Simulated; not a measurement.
# IrCNi3, PBE0: a self-consistent calculation at fixed positions

Program: an electronic-structure code (development build), plane waves with its own PAW datasets. The cell is a known structure type with other elements put in, then strained and with its atoms displaced. It was generated, and needn't be a real material.

## Input

Lengths are in Å, energies in eV and positions fractional. Keys for the starting density, mixing and convergence are left out.

```yaml
crystal:
  lattice:
    - [3.842972, -0.039772, -0.022543]
    - [-0.039772, 3.810001, 0.009447]
    - [-0.022543, 0.009447, 3.801077]
  atoms:
    - { symbol: Ir, position: [0.010583, 0.013279, 0.001621], spin: 1.0 }
    - { symbol: C, position: [0.49492, 0.4953, 0.488006] }
    - { symbol: Ni, position: [0.997396, 0.507822, 0.515552], spin: 2.0 }
    - { symbol: Ni, position: [0.505333, 0.987041, 0.506103], spin: 2.0 }
    - { symbol: Ni, position: [0.511159, 0.487435, 0.992264], spin: 2.0 }
kpoints:
  mp_grid: { grid: [5, 5, 5], shift: [0, 0, 0] }
magnetization:
  spin_polarized: true
scf:
  occupations: { method: fermi_dirac }
hamiltonian:
  pseudopotentials: { kind: paw }
  xc: pbe0
basis:
  ecutwfc: 420
```

## Result

- Free energy: -29696.5634 eV per cell, -5939.3127 eV per atom (its zero depends on the PAW datasets)
- Energy extrapolated to zero smearing: -29696.5589 eV per cell
- Valence electrons: 75
- k-points at the start of the run: 63
- Spin: collinear
- Total spin moment of the cell: about 3.9 μB

Electrons near each atom are the smooth valence density's integral over a sphere (radii in Å: Ir 1.40, C 1.06, Ni 1.38). The spheres may overlap, only waves up to 11 Å⁻¹ are summed, and the values aren't ionic charges. The spin moments are the program's own, from other spheres that don't overlap.

| Atom | Electrons | Spin moment, μB |
|---|---|---|
| Ir 1 | 15.94 | 1.01 |
| C 2 | 4.13 | 0.18 |
| Ni 3 | 18.21 | 0.89 |
| Ni 4 | 18.26 | 0.86 |
| Ni 5 | 18.29 | 0.96 |

Long-wave Fourier components of the smooth valence density, as its integral over the cell times exp(-iG·r), in electrons:

| h k l | d, Å | Re | Im |
|---|---|---|---|
| 1 0 0 | 3.842 | -5.67 | 0.90 |
| 0 1 0 | 3.809 | -5.72 | -0.32 |
| 0 0 1 | 3.801 | -5.67 | 2.43 |
| 1 -1 0 | 2.734 | -2.00 | -1.11 |
| 1 0 -1 | 2.718 | -1.74 | -0.48 |
| 0 1 1 | 2.697 | -2.05 | -4.69 |
| 1 0 1 | 2.686 | -2.01 | -0.04 |
| 0 1 -1 | 2.684 | -1.94 | -2.06 |
| 1 1 0 | 2.678 | -1.97 | -1.28 |
| 1 -1 -1 | 2.232 | 39.1 | -0.96 |
| 1 -1 1 | 2.207 | 38.9 | -3.30 |
| 1 1 -1 | 2.194 | 38.7 | 0.35 |
| 1 1 1 | 2.184 | 38.5 | -1.95 |
| 2 0 0 | 1.921 | 36.5 | -2.39 |

This state isn't known to be the ground state.
